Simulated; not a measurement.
# SrPt3Al2, PBE: a self-consistent calculation at fixed positions

Program: an electronic-structure code (development build), plane waves with its own PAW datasets. The cell is strained, with displaced atoms. It was generated, and needn't be a real material.

## Input

Lengths are in Å, energies in eV and positions fractional. Keys for the starting density, mixing and convergence are left out.

```yaml
crystal:
  lattice:
    - [5.66929, 0.087862, -0.123273]
    - [-2.758554, 4.668495, 0.072283]
    - [-0.084764, 0.008453, 3.921725]
  atoms:
    - { symbol: Sr, position: [0.002832, 0.991145, 0.998572] }
    - { symbol: Pt, position: [0.503267, 0.002493, 0.516079] }
    - { symbol: Pt, position: [0.509411, 0.509851, 0.501007] }
    - { symbol: Pt, position: [0.003612, 0.510186, 0.49264] }
    - { symbol: Al, position: [0.652671, 0.342391, 0.995379] }
    - { symbol: Al, position: [0.312146, 0.662074, 0.982717] }
kpoints:
  mp_grid: { grid: [4, 4, 5], shift: [0.0, 0.0, 0.5] }
magnetization:
  spin_polarized: false
scf:
  occupations: { method: fermi_dirac }
  lower_state_search: "off"
hamiltonian:
  pseudopotentials: { kind: paw }
  xc: pbe
basis:
  ecutwfc: 420
```

## Result

- Free energy: -42193.8224 eV per cell, -7032.3037 eV per atom (its zero depends on the PAW datasets)
- Energy extrapolated to zero smearing: -42193.7776 eV per cell
- Valence electrons: 70
- k-points at the start of the run: 42
- Spin: not polarised

Electrons near each atom are the smooth valence density's integral over a sphere (radii in Å: Sr 1.40, Pt 1.40, Al 1.40). The spheres may overlap, only waves up to 11 Å⁻¹ are summed, and the values aren't ionic charges.

| Atom | Electrons |
|---|---|
| Sr 1 | 8.13 |
| Pt 2 | 17.23 |
| Pt 3 | 17.24 |
| Pt 4 | 17.19 |
| Al 5 | 2.67 |
| Al 6 | 2.67 |

Long-wave Fourier components of the smooth valence density, as its integral over the cell times exp(-iG·r), in electrons:

| h k l | d, Å | Re | Im |
|---|---|---|---|
| 1 0 0 | 4.923 | -9.19 | 0.54 |
| 1 -1 0 | 4.787 | -9.12 | -1.21 |
| 0 1 0 | 4.711 | -9.19 | 2.02 |
| 0 0 1 | 3.919 | -31.3 | 1.06 |
| 1 0 -1 | 3.120 | 15.4 | 0.98 |
| 1 -1 -1 | 3.093 | 15.3 | 0.52 |
| 0 1 1 | 3.021 | 15.0 | 0.61 |
| 1 0 1 | 3.015 | 15.0 | -2.44 |
| 0 1 -1 | 3.005 | 14.9 | -2.47 |
| 1 -1 1 | 2.975 | 14.7 | -0.56 |
| 2 -1 0 | 2.832 | -5.36 | -0.02 |
| 1 1 0 | 2.784 | -5.35 | 0.28 |
| 1 -2 0 | 2.710 | -5.33 | -0.12 |
| 2 0 0 | 2.462 | 29.4 | -1.97 |

This state isn't known to be the ground state.
